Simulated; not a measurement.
# Hg2Ag2Fe2O8, a composed functional: a self-consistent calculation at fixed positions

Program: an electronic-structure code (development build), plane waves with its own PAW datasets. The cell is a known structure type with other elements put in, at an estimated volume. It was generated, and needn't be a real material.

## Input

Lengths are in Å, energies in eV and positions fractional. Keys for the starting density, mixing and convergence are left out.

```yaml
crystal:
  lattice:
    - [0.0, 5.4661012, 0.0]
    - [4.87501125, -2.73305109, 0.0]
    - [0.55539845, 0.0, -6.9622912]
  atoms:
    - { symbol: Hg, position: [0.0005, 0.0, 0.5] }
    - { symbol: Hg, position: [0.9999, 0.0, 0.0] }
    - { symbol: Ag, position: [0.63863, 0.27806, 0.24478] }
    - { symbol: Ag, position: [0.36057, 0.72194, 0.75522] }
    - { symbol: Fe, position: [0.68256, 0.37192, 0.7516] }
    - { symbol: Fe, position: [0.31064, 0.62808, 0.2484] }
    - { symbol: O, position: [0.341, 0.282, 0.7685] }
    - { symbol: O, position: [0.059, 0.718, 0.2315] }
    - { symbol: O, position: [0.9223, 0.735, 0.738] }
    - { symbol: O, position: [0.1873, 0.265, 0.262] }
    - { symbol: O, position: [0.4965, 0.751, 0.4481] }
    - { symbol: O, position: [0.7455, 0.249, 0.5519] }
    - { symbol: O, position: [0.7728, 0.2396, 0.949] }
    - { symbol: O, position: [0.5332, 0.7604, 0.051] }
kpoints:
  mp_grid: { grid: [4, 4, 3], shift: [0.0, 0.5, 0.5] }
magnetization:
  spin_polarized: false
scf:
  occupations: { method: fermi_dirac }
  lower_state_search: "off"
hamiltonian:
  pseudopotentials: { kind: paw }
  xc: { exchange: pbe, correlation: none }
basis:
  ecutwfc: 420
```

## Result

- Free energy: -55765.2161 eV per cell, -3983.2297 eV per atom (its zero depends on the PAW datasets)
- Energy extrapolated to zero smearing: -55765.0459 eV per cell
- Valence electrons: 158
- k-points at the start of the run: 16
- Spin: not polarised

Electrons near each atom are the smooth valence density's integral over a sphere (radii in Å: Hg 1.40, Ag 1.40, Fe 1.40, O 0.95). The spheres may overlap, only waves up to 11 Å⁻¹ are summed, and the values aren't ionic charges.

| Atom | Electrons |
|---|---|
| Hg 1 | 18.68 |
| Hg 2 | 18.55 |
| Ag 3 | 17.92 |
| Ag 4 | 17.92 |
| Fe 5 | 17.95 |
| Fe 6 | 17.95 |
| O 7 | 5.64 |
| O 8 | 5.64 |
| O 9 | 5.67 |
| O 10 | 5.67 |
| O 11 | 5.62 |
| O 12 | 5.62 |
| O 13 | 5.65 |
| O 14 | 5.65 |

Long-wave Fourier components of the smooth valence density, as its integral over the cell times exp(-iG·r), in electrons:

| h k l | d, Å | Re | Im |
|---|---|---|---|
| 0 0 1 | 6.962 | 1.90 | 0.00 |
| 0 1 0 | 4.860 | 5.77 | 0.00 |
| 1 -1 0 | 4.764 | 0.28 | 2.43 |
| 1 0 0 | 4.764 | 0.28 | 2.43 |
| 0 1 1 | 4.143 | -4.54 | 0.00 |
| 1 -1 -1 | 4.005 | -8.36 | -1.39 |
| 1 0 1 | 4.005 | -8.36 | -1.39 |
| 1 -1 1 | 3.862 | 8.24 | 2.52 |
| 1 0 -1 | 3.862 | 8.24 | 2.52 |
| 0 1 -1 | 3.844 | 4.36 | 0.00 |
| 0 0 2 | 3.481 | -27.5 | 0.00 |
| 0 1 2 | 2.943 | 49.1 | 0.00 |
| 1 0 2 | 2.865 | 37.6 | 13.1 |
| 1 -1 -2 | 2.865 | 37.6 | 13.1 |

This state isn't known to be the ground state.
